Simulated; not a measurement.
# Hg6Lu6, PBE: a self-consistent calculation at fixed positions

Program: an electronic-structure code (development build), plane waves with its own PAW datasets. The cell is a slab in vacuum. It was generated, and needn't be a real material.

## Input

Lengths are in Å, energies in eV and positions fractional. Keys for the starting density, mixing and convergence are left out.

```yaml
crystal:
  lattice:
    - [3.697534, 0.0, 0.0]
    - [0.044488, 3.699264, 0.0]
    - [0.0, 0.0, 30.759198]
  atoms:
    - { symbol: Hg, position: [0.00274, 0.050147, 0.089358] }
    - { symbol: Hg, position: [0.037955, 0.967678, 0.213392] }
    - { symbol: Hg, position: [0.042495, 0.007925, 0.323633] }
    - { symbol: Hg, position: [0.006387, 0.029082, 0.449995] }
    - { symbol: Hg, position: [0.998964, 0.063541, 0.582242] }
    - { symbol: Hg, position: [0.100832, 0.104152, 0.697632] }
    - { symbol: Lu, position: [0.461934, 0.508966, 0.034093] }
    - { symbol: Lu, position: [0.532292, 0.527448, 0.153328] }
    - { symbol: Lu, position: [0.506503, 0.496326, 0.278527] }
    - { symbol: Lu, position: [0.520727, 0.579545, 0.394546] }
    - { symbol: Lu, position: [0.55643, 0.573659, 0.516539] }
    - { symbol: Lu, position: [0.489057, 0.584748, 0.629053] }
kpoints:
  mp_grid: { grid: [5, 5, 1], shift: [0.0, 0.0, 0.0] }
magnetization:
  spin_polarized: false
scf:
  occupations: { method: fermi_dirac }
  lower_state_search: "off"
hamiltonian:
  pseudopotentials: { kind: paw }
  xc: pbe
basis:
  ecutwfc: 420
```

## Result

- Free energy: -171277.7815 eV per cell, -14273.1485 eV per atom (its zero depends on the PAW datasets)
- Energy extrapolated to zero smearing: -171277.6008 eV per cell
- Valence electrons: 270
- k-points at the start of the run: 13
- Spin: not polarised

Electrons near each atom are the smooth valence density's integral over a sphere (radii in Å: Hg 1.40, Lu 1.40). The spheres may overlap, only waves up to 11 Å⁻¹ are summed, and the values aren't ionic charges.

| Atom | Electrons |
|---|---|
| Hg 1 | 18.69 |
| Hg 2 | 18.64 |
| Hg 3 | 18.73 |
| Hg 4 | 18.67 |
| Hg 5 | 18.75 |
| Hg 6 | 18.50 |
| Lu 7 | 22.71 |
| Lu 8 | 22.73 |
| Lu 9 | 22.84 |
| Lu 10 | 22.75 |
| Lu 11 | 22.71 |
| Lu 12 | 22.82 |

Long-wave Fourier components of the smooth valence density, as its integral over the cell times exp(-iG·r), in electrons:

| h k l | d, Å | Re | Im |
|---|---|---|---|
| 0 0 1 | 30.759 | -57.6 | -70.1 |
| 0 0 2 | 15.380 | 8.98 | -58.3 |
| 0 0 3 | 10.253 | 22.1 | -6.39 |
| 0 0 4 | 7.690 | -11.1 | -12.1 |
| 0 0 5 | 6.152 | -4.42 | -24.9 |
| 0 0 6 | 5.127 | 1.38 | -5.50 |
| 0 0 7 | 4.394 | 15.2 | -15.6 |
| 0 0 8 | 3.845 | -7.63 | -26.8 |
| 0 1 0 | 3.699 | -25.1 | 11.8 |
| 1 0 0 | 3.697 | -28.4 | -8.72 |
| 0 1 1 | 3.673 | 5.52 | 1.79 |
| 0 1 -1 | 3.673 | -15.1 | -25.5 |
| 1 0 1 | 3.671 | 5.31 | 7.68 |
| 1 0 -1 | 3.671 | -6.08 | -19.6 |

This state isn't known to be the ground state.
